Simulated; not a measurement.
# LaPt3Al2, a composed functional: a self-consistent calculation at fixed positions

Program: an electronic-structure code (development build), plane waves with its own PAW datasets. The cell is a known structure type with other elements put in, then strained and with its atoms displaced. It was generated, and needn't be a real material.

## Input

Lengths are in Å, energies in eV and positions fractional. Keys for the starting density, mixing and convergence are left out.

```yaml
crystal:
  lattice:
    - [5.580042, -0.024883, -0.014502]
    - [-2.81157, 4.899934, 0.003558]
    - [-0.009972, -0.002932, 3.798189]
  atoms:
    - { symbol: La, position: [0.992716, 0.013714, 0.994051] }
    - { symbol: Pt, position: [0.503738, 0.990814, 0.485439] }
    - { symbol: Pt, position: [0.49806, 0.470537, 0.488018] }
    - { symbol: Pt, position: [0.01087, 0.516584, 0.474404] }
    - { symbol: Al, position: [0.670204, 0.326169, 0.990537] }
    - { symbol: Al, position: [0.336697, 0.667196, 0.019432] }
kpoints:
  mp_grid: { grid: [4, 4, 5], shift: [0.5, 0.0, 0.5] }
magnetization:
  spin_polarized: false
scf:
  occupations: { method: fermi_dirac }
  lower_state_search: "off"
hamiltonian:
  pseudopotentials: { kind: paw }
  xc: { exchange: r2scan, correlation: pbe }
basis:
  ecutwfc: 500
```

## Result

- Free energy: -44955.4452 eV per cell, -7492.5742 eV per atom (its zero depends on the PAW datasets)
- Energy extrapolated to zero smearing: -44955.4135 eV per cell
- Valence electrons: 71
- k-points at the start of the run: 40
- Spin: not polarised

Electrons near each atom are the smooth valence density's integral over a sphere (radii in Å: La 1.40, Pt 1.40, Al 1.40). The spheres may overlap, only waves up to 11 Å⁻¹ are summed, and the values aren't ionic charges.

| Atom | Electrons |
|---|---|
| La 1 | 8.20 |
| Pt 2 | 17.31 |
| Pt 3 | 17.28 |
| Pt 4 | 17.31 |
| Al 5 | 2.81 |
| Al 6 | 2.82 |

Long-wave Fourier components of the smooth valence density, as its integral over the cell times exp(-iG·r), in electrons:

| h k l | d, Å | Re | Im |
|---|---|---|---|
| 0 1 0 | 4.887 | -8.93 | -0.99 |
| 1 -1 0 | 4.864 | -9.55 | -0.86 |
| 1 0 0 | 4.827 | -9.28 | -0.48 |
| 0 0 1 | 3.798 | -31.1 | -4.18 |
| 0 1 -1 | 3.001 | 13.8 | -1.84 |
| 1 -1 -1 | 2.999 | 14.3 | -0.21 |
| 0 1 1 | 2.997 | 14.2 | 1.63 |
| 1 0 -1 | 2.993 | 14.6 | 0.58 |
| 1 -1 1 | 2.988 | 14.1 | 4.03 |
| 1 0 1 | 2.977 | 14.1 | 1.04 |
| 1 -2 0 | 2.825 | -5.58 | 7.22 |
| 1 1 0 | 2.803 | -6.20 | 3.28 |
| 2 -1 0 | 2.790 | -6.13 | 1.45 |
| 0 2 0 | 2.444 | 27.5 | 1.94 |

This state isn't known to be the ground state.
